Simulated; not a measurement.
# NaScTe2, PBE: a self-consistent calculation at fixed positions

Program: an electronic-structure code (development build), plane waves with its own PAW datasets. The cell is strained, with displaced atoms. It was generated, and needn't be a real material.

## Input

Lengths are in Å, energies in eV and positions fractional. Keys for the starting density, mixing and convergence are left out.

```yaml
crystal:
  lattice:
    - [4.152842, -0.132429, -0.031745]
    - [-2.191107, 3.65667, 0.060076]
    - [-2.171131, 1.35385, 7.277598]
  atoms:
    - { symbol: Na, position: [0.892668, 0.972404, 0.978833] }
    - { symbol: Sc, position: [0.528402, 0.537385, 0.476683] }
    - { symbol: Te, position: [0.173325, 0.772519, 0.699077] }
    - { symbol: Te, position: [0.763843, 0.220405, 0.24] }
kpoints:
  mp_grid: { grid: [5, 5, 3], shift: [0.5, 0.5, 0.0] }
magnetization:
  spin_polarized: false
scf:
  occupations: { method: fermi_dirac }
  lower_state_search: "off"
hamiltonian:
  pseudopotentials: { kind: paw }
  xc: pbe
basis:
  ecutwfc: 420
```

## Result

- Free energy: -17586.2685 eV per cell, -4396.5671 eV per atom (its zero depends on the PAW datasets)
- Energy extrapolated to zero smearing: -17586.2679 eV per cell
- Valence electrons: 52
- k-points at the start of the run: 38
- Spin: not polarised

Electrons near each atom are the smooth valence density's integral over a sphere (radii in Å: Na 1.40, Sc 1.40, Te 1.40). The spheres may overlap, only waves up to 11 Å⁻¹ are summed, and the values aren't ionic charges.

| Atom | Electrons |
|---|---|
| Na 1 | 8.32 |
| Sc 2 | 9.57 |
| Te 3 | 14.31 |
| Te 4 | 14.27 |

Long-wave Fourier components of the smooth valence density, as its integral over the cell times exp(-iG·r), in electrons:

| h k l | d, Å | Re | Im |
|---|---|---|---|
| 0 0 1 | 7.245 | -4.98 | -1.03 |
| 1 -1 -1 | 3.655 | -7.55 | 3.35 |
| 0 0 2 | 3.622 | -5.87 | -3.96 |
| 0 1 0 | 3.523 | 3.56 | 2.97 |
| 1 -1 0 | 3.469 | -5.69 | 0.43 |
| 1 0 0 | 3.450 | 4.42 | 6.82 |
| 0 1 1 | 3.429 | -6.98 | -3.00 |
| 1 0 -1 | 3.327 | -7.95 | 1.25 |
| 1 -1 -2 | 3.090 | 31.4 | -3.87 |
| 0 1 -1 | 2.959 | 29.9 | -5.03 |
| 1 0 1 | 2.939 | 26.3 | 11.0 |
| 0 1 2 | 2.799 | 1.44 | 3.09 |
| 1 -1 1 | 2.780 | 8.40 | 6.08 |
| 1 0 -2 | 2.724 | 0.24 | 5.32 |

This state isn't known to be the ground state.
